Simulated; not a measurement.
# B4As3Pd3Lu, r2SCAN: a self-consistent calculation at fixed positions

Program: an electronic-structure code (development build), plane waves with its own PAW datasets. The cell is a stack of two films. It was generated, and needn't be a real material.

## Input

Lengths are in Å, energies in eV and positions fractional. Keys for the starting density, mixing and convergence are left out.

```yaml
crystal:
  lattice:
    - [4.447476, -0.009146, -0.020264]
    - [0.007693, -3.754904, 0.041342]
    - [-0.043107, -0.104545, 9.556029]
  atoms:
    - { symbol: B, position: [0.295367, 0.818983, 0.088287] }
    - { symbol: B, position: [0.797498, 0.325664, 0.268219] }
    - { symbol: B, position: [0.29904, 0.839677, 0.437469] }
    - { symbol: As, position: [0.789638, 0.813726, 0.090703] }
    - { symbol: As, position: [0.304885, 0.337321, 0.266113] }
    - { symbol: As, position: [0.807498, 0.821178, 0.443471] }
    - { symbol: Pd, position: [0.460217, 0.674786, 0.649157] }
    - { symbol: Pd, position: [0.947963, 0.170677, 0.640033] }
    - { symbol: Pd, position: [0.462175, 0.177876, 0.862024] }
    - { symbol: Lu, position: [0.961666, 0.670422, 0.856957] }
    - { symbol: B, position: [0.456828, 0.184945, 0.644728] }
kpoints:
  mp_grid: { grid: [4, 5, 2], shift: [0.0, 0.0, 0.5] }
magnetization:
  spin_polarized: false
scf:
  occupations: { method: fermi_dirac, width: 0.033 }
  lower_state_search: "off"
hamiltonian:
  pseudopotentials: { kind: paw }
  xc: r2scan
basis:
  ecutwfc: 500
```

## Result

- Free energy: -50914.7947 eV per cell, -4628.6177 eV per atom (its zero depends on the PAW datasets)
- Energy extrapolated to zero smearing: -50914.7879 eV per cell
- Valence electrons: 136
- k-points at the start of the run: 20
- Spin: not polarised

Electrons near each atom are the smooth valence density's integral over a sphere (radii in Å: B 1.15, As 1.40, Pd 1.40, Lu 1.40). The spheres may overlap, only waves up to 11 Å⁻¹ are summed, and the values aren't ionic charges.

| Atom | Electrons |
|---|---|
| B 1 | 2.46 |
| B 2 | 2.47 |
| B 3 | 2.55 |
| As 4 | 14.30 |
| As 5 | 14.08 |
| As 6 | 14.26 |
| Pd 7 | 18.10 |
| Pd 8 | 17.61 |
| Pd 9 | 17.48 |
| Lu 10 | 23.12 |
| B 11 | 3.53 |

Long-wave Fourier components of the smooth valence density, as its integral over the cell times exp(-iG·r), in electrons:

| h k l | d, Å | Re | Im |
|---|---|---|---|
| 0 0 1 | 9.554 | -0.14 | 28.8 |
| 0 0 2 | 4.777 | -12.1 | 3.56 |
| 1 0 0 | 4.447 | 6.11 | 11.8 |
| 1 0 -1 | 4.046 | 5.20 | -2.76 |
| 1 0 1 | 4.018 | 0.52 | 4.10 |
| 0 1 0 | 3.754 | 2.00 | 15.8 |
| 0 1 1 | 3.521 | -6.87 | 4.14 |
| 0 1 -1 | 3.468 | 0.67 | 4.75 |
| 1 0 -2 | 3.270 | 2.72 | 12.4 |
| 1 0 2 | 3.240 | 9.87 | 24.1 |
| 0 0 3 | 3.185 | -6.41 | 13.3 |
| 0 1 2 | 2.984 | 11.7 | 13.2 |
| 0 1 -2 | 2.921 | 13.5 | 24.3 |
| 1 1 0 | 2.875 | -21.6 | 24.0 |

This state isn't known to be the ground state.
